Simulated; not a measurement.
# Al4As12, a composed functional: a self-consistent calculation at fixed positions

Program: an electronic-structure code (development build), plane waves with its own PAW datasets. The cell is a known structure type with other elements put in, at an estimated volume. It was generated, and needn't be a real material.

## Input

Lengths are in Å, energies in eV and positions fractional. Keys for the starting density, mixing and convergence are left out.

```yaml
crystal:
  lattice:
    - [-4.258834, 4.258834, 4.258834]
    - [4.258834, -4.258834, 4.258834]
    - [4.258834, 4.258834, -4.258834]
  atoms:
    - { symbol: Al, position: [0.5, 0.5, 0.5] }
    - { symbol: Al, position: [0.0, 0.0, 0.5] }
    - { symbol: Al, position: [0.5, 0.0, 0.0] }
    - { symbol: Al, position: [0.0, 0.5, 0.0] }
    - { symbol: As, position: [0.4942, 0.1459, 0.3483] }
    - { symbol: As, position: [0.7976, 0.1459, 0.6517] }
    - { symbol: As, position: [0.5058, 0.8541, 0.6517] }
    - { symbol: As, position: [0.2024, 0.8541, 0.3483] }
    - { symbol: As, position: [0.3483, 0.4942, 0.1459] }
    - { symbol: As, position: [0.6517, 0.7976, 0.1459] }
    - { symbol: As, position: [0.6517, 0.5058, 0.8541] }
    - { symbol: As, position: [0.3483, 0.2024, 0.8541] }
    - { symbol: As, position: [0.1459, 0.3483, 0.4942] }
    - { symbol: As, position: [0.1459, 0.6517, 0.7976] }
    - { symbol: As, position: [0.8541, 0.6517, 0.5058] }
    - { symbol: As, position: [0.8541, 0.3483, 0.2024] }
kpoints:
  mp_grid: { grid: [3, 3, 3], shift: [0.0, 0.0, 0.0] }
magnetization:
  spin_polarized: false
scf:
  occupations: { method: fermi_dirac, width: 0.0491 }
  lower_state_search: "off"
hamiltonian:
  pseudopotentials: { kind: paw }
  xc: { exchange: pbe, correlation: lyp }
basis:
  ecutwfc: 420
```

## Result

- Free energy: -60423.9239 eV per cell, -3776.4952 eV per atom (its zero depends on the PAW datasets)
- Energy extrapolated to zero smearing: -60423.9128 eV per cell
- Valence electrons: 192
- k-points at the start of the run: 4
- Spin: not polarised

Electrons near each atom are the smooth valence density's integral over a sphere (radii in Å: Al 1.40, As 1.40). The spheres may overlap, only waves up to 11 Å⁻¹ are summed, and the values aren't ionic charges.

| Atom | Electrons |
|---|---|
| Al 1 | 2.60 |
| Al 2 | 2.60 |
| Al 3 | 2.60 |
| Al 4 | 2.60 |
| As 5 | 14.24 |
| As 6 | 14.24 |
| As 7 | 14.24 |
| As 8 | 14.24 |
| As 9 | 14.24 |
| As 10 | 14.24 |
| As 11 | 14.24 |
| As 12 | 14.24 |
| As 13 | 14.24 |
| As 14 | 14.24 |
| As 15 | 14.24 |
| As 16 | 14.24 |

Long-wave Fourier components of the smooth valence density, as its integral over the cell times exp(-iG·r), in electrons:

| h k l | d, Å | Re | Im |
|---|---|---|---|
| 0 0 1 | 6.023 | -17.3 | 0.00 |
| 0 1 0 | 6.023 | -17.3 | 0.00 |
| 0 1 -1 | 6.023 | -17.3 | 0.00 |
| 1 0 0 | 6.023 | -17.3 | 0.00 |
| 1 0 -1 | 6.023 | -17.3 | 0.00 |
| 1 -1 0 | 6.023 | -17.3 | 0.00 |
| 1 1 -1 | 4.259 | 14.2 | 0.00 |
| 1 -1 1 | 4.259 | 14.2 | 0.00 |
| 1 -1 -1 | 4.259 | 14.2 | 0.00 |
| 0 1 1 | 3.477 | -17.7 | 0.00 |
| 0 1 -2 | 3.477 | -17.7 | 0.00 |
| 1 0 1 | 3.477 | -17.7 | 0.00 |
| 1 0 -2 | 3.477 | -17.7 | 0.00 |
| 1 -2 0 | 3.477 | -17.7 | 0.00 |

This state isn't known to be the ground state.
